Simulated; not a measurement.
# S4Al2Cu2, PBE +U: a self-consistent calculation at fixed positions

Program: an electronic-structure code (development build), plane waves with its own PAW datasets. The cell is strained, with displaced atoms. It was generated, and needn't be a real material.

## Input

Lengths are in Å, energies in eV and positions fractional. Keys for the starting density, mixing and convergence are left out.

```yaml
crystal:
  lattice:
    - [-0.01336, 5.334866, -0.040227]
    - [5.248601, -0.01336, -0.033957]
    - [2.650926, 2.700208, -5.235033]
  atoms:
    - { symbol: S, position: [0.380323, 0.38364, 0.757502] }
    - { symbol: S, position: [0.618981, 0.135276, 0.257051] }
    - { symbol: S, position: [0.831451, 0.849556, 0.759072] }
    - { symbol: S, position: [0.119708, 0.580434, 0.288978] }
    - { symbol: Al, position: [0.492665, 0.487193, 0.024558] }
    - { symbol: Al, position: [0.276091, 0.751352, 0.510894] }
    - { symbol: Cu, position: [0.986534, 0.990508, 0.000219] }
    - { symbol: Cu, position: [0.771789, 0.240985, 0.498251] }
kpoints:
  mp_grid: { grid: [4, 4, 4], shift: [0.0, 0.5, 0.0] }
magnetization:
  spin_polarized: true
scf:
  occupations: { method: fermi_dirac }
hamiltonian:
  pseudopotentials: { kind: paw }
  xc: pbe
  hubbard:
    projectors: all-electron-ortho-atomic
    sites:
      - { species: Cu, l: d, u_eff: 1.36 }
      - { species: S, l: p, u_eff: 0.0 }
    v: [{ species: [Cu, S], l: [d, p], v: 1.07, r_cut: 2.487 }]
basis:
  ecutwfc: 420
```

## Result

- Free energy: -17939.0519 eV per cell, -2242.3815 eV per atom (its zero depends on the PAW datasets)
- Energy extrapolated to zero smearing: -17939.0519 eV per cell
- Valence electrons: 68
- k-points at the start of the run: 32
- Spin: collinear, with every site's spin moment under 0.01 μB

Electrons near each atom are the smooth valence density's integral over a sphere (radii in Å: S 1.32, Al 1.40, Cu 1.40). The spheres may overlap, only waves up to 11 Å⁻¹ are summed, and the values aren't ionic charges.

| Atom | Electrons |
|---|---|
| S 1 | 5.55 |
| S 2 | 5.64 |
| S 3 | 5.63 |
| S 4 | 5.65 |
| Al 5 | 2.81 |
| Al 6 | 2.43 |
| Cu 7 | 18.53 |
| Cu 8 | 19.09 |

Long-wave Fourier components of the smooth valence density, as the integral over the cell of the density times exp(-iG·r), in electrons:

| h k l | d, Å | Re | Im |
|---|---|---|---|
| 0 0 1 | 5.197 | -0.81 | -0.20 |
| 1 0 1 | 4.775 | 12.2 | -14.1 |
| 1 0 0 | 4.717 | 16.4 | 17.5 |
| 0 1 1 | 4.710 | 13.1 | 16.3 |
| 0 1 0 | 4.661 | 14.7 | -15.0 |
| 1 -1 0 | 3.751 | 0.48 | 4.60 |
| 1 1 1 | 3.732 | 0.25 | 2.69 |
| 1 1 2 | 3.060 | 29.8 | -9.81 |
| 1 -1 1 | 3.044 | 31.1 | 8.08 |
| 1 -1 -1 | 3.039 | 31.1 | -13.4 |
| 1 1 0 | 3.003 | 28.2 | 11.2 |
| 1 0 2 | 2.926 | 16.9 | 15.3 |
| 0 1 2 | 2.909 | 15.4 | -13.5 |
| 1 0 -1 | 2.886 | 12.0 | -11.8 |

This state isn't known to be the ground state.
